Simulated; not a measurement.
# Cu2O2, PBE +U: a self-consistent calculation at fixed positions

Program: an electronic-structure code (development build), plane waves with its own PAW datasets. The cell is a known structure type with other elements put in, at an estimated volume. It was generated, and needn't be a real material.

## Input

Lengths are in Å, energies in eV and positions fractional. Keys for the starting density, mixing and convergence are left out.

```yaml
crystal:
  lattice:
    - [2.10941146, 2.10941146, 0.0]
    - [-2.10941146, 2.10941146, 0.0]
    - [0.0, 0.0, 4.21882292]
  atoms:
    - { symbol: Cu, position: [0.0, 0.0, 0.0], spin: 1.0 }
    - { symbol: Cu, position: [0.5, 0.5, 0.5], spin: -1.0 }
    - { symbol: O, position: [0.0, 0.0, 0.5] }
    - { symbol: O, position: [0.5, 0.5, 0.0] }
kpoints:
  mp_grid: { grid: [6, 6, 4], shift: [0.5, 0.5, 0.0] }
magnetization:
  spin_polarized: true
scf:
  occupations: { method: fermi_dirac }
hamiltonian:
  pseudopotentials: { kind: paw }
  xc: pbe
  hubbard:
    projectors: all-electron-ortho-atomic
    sites: [{ species: Cu, l: d, u_eff: 4.02 }]
basis:
  ecutwfc: 420
```

## Result

- Free energy: -14380.0692 eV per cell, -3595.0173 eV per atom (its zero depends on the PAW datasets)
- Energy extrapolated to zero smearing: -14380.0307 eV per cell
- Valence electrons: 50
- k-points at the start of the run: 18
- Spin: collinear, with every site's spin moment under 0.01 μB

Electrons near each atom are the smooth valence density's integral over a sphere (radii in Å: Cu 1.40, O 0.95). The spheres may overlap, only waves up to 11 Å⁻¹ are summed, and the values aren't ionic charges.

| Atom | Electrons |
|---|---|
| Cu 1 | 18.72 |
| Cu 2 | 18.72 |
| O 3 | 5.58 |
| O 4 | 5.58 |

Long-wave Fourier components of the smooth valence density, as its integral over the cell times exp(-iG·r), in electrons:

| h k l | d, Å | Re | Im |
|---|---|---|---|
| 0 1 1 | 2.436 | 18.7 | 0.00 |
| 0 1 -1 | 2.436 | 18.7 | 0.00 |
| 1 0 1 | 2.436 | 18.7 | 0.00 |
| 1 0 -1 | 2.436 | 18.7 | 0.00 |
| 0 0 2 | 2.109 | 30.2 | 0.00 |
| 1 1 0 | 2.109 | 30.2 | 0.00 |
| 1 -1 0 | 2.109 | 30.2 | 0.00 |
| 0 2 0 | 1.492 | 20.7 | 0.00 |
| 1 1 2 | 1.492 | 20.7 | 0.00 |
| 1 1 -2 | 1.492 | 20.7 | 0.00 |
| 1 -1 2 | 1.492 | 20.7 | 0.00 |
| 1 -1 -2 | 1.492 | 20.7 | 0.00 |
| 2 0 0 | 1.492 | 20.7 | 0.00 |
| 0 1 3 | 1.272 | 11.5 | 0.00 |

This state isn't known to be the ground state.
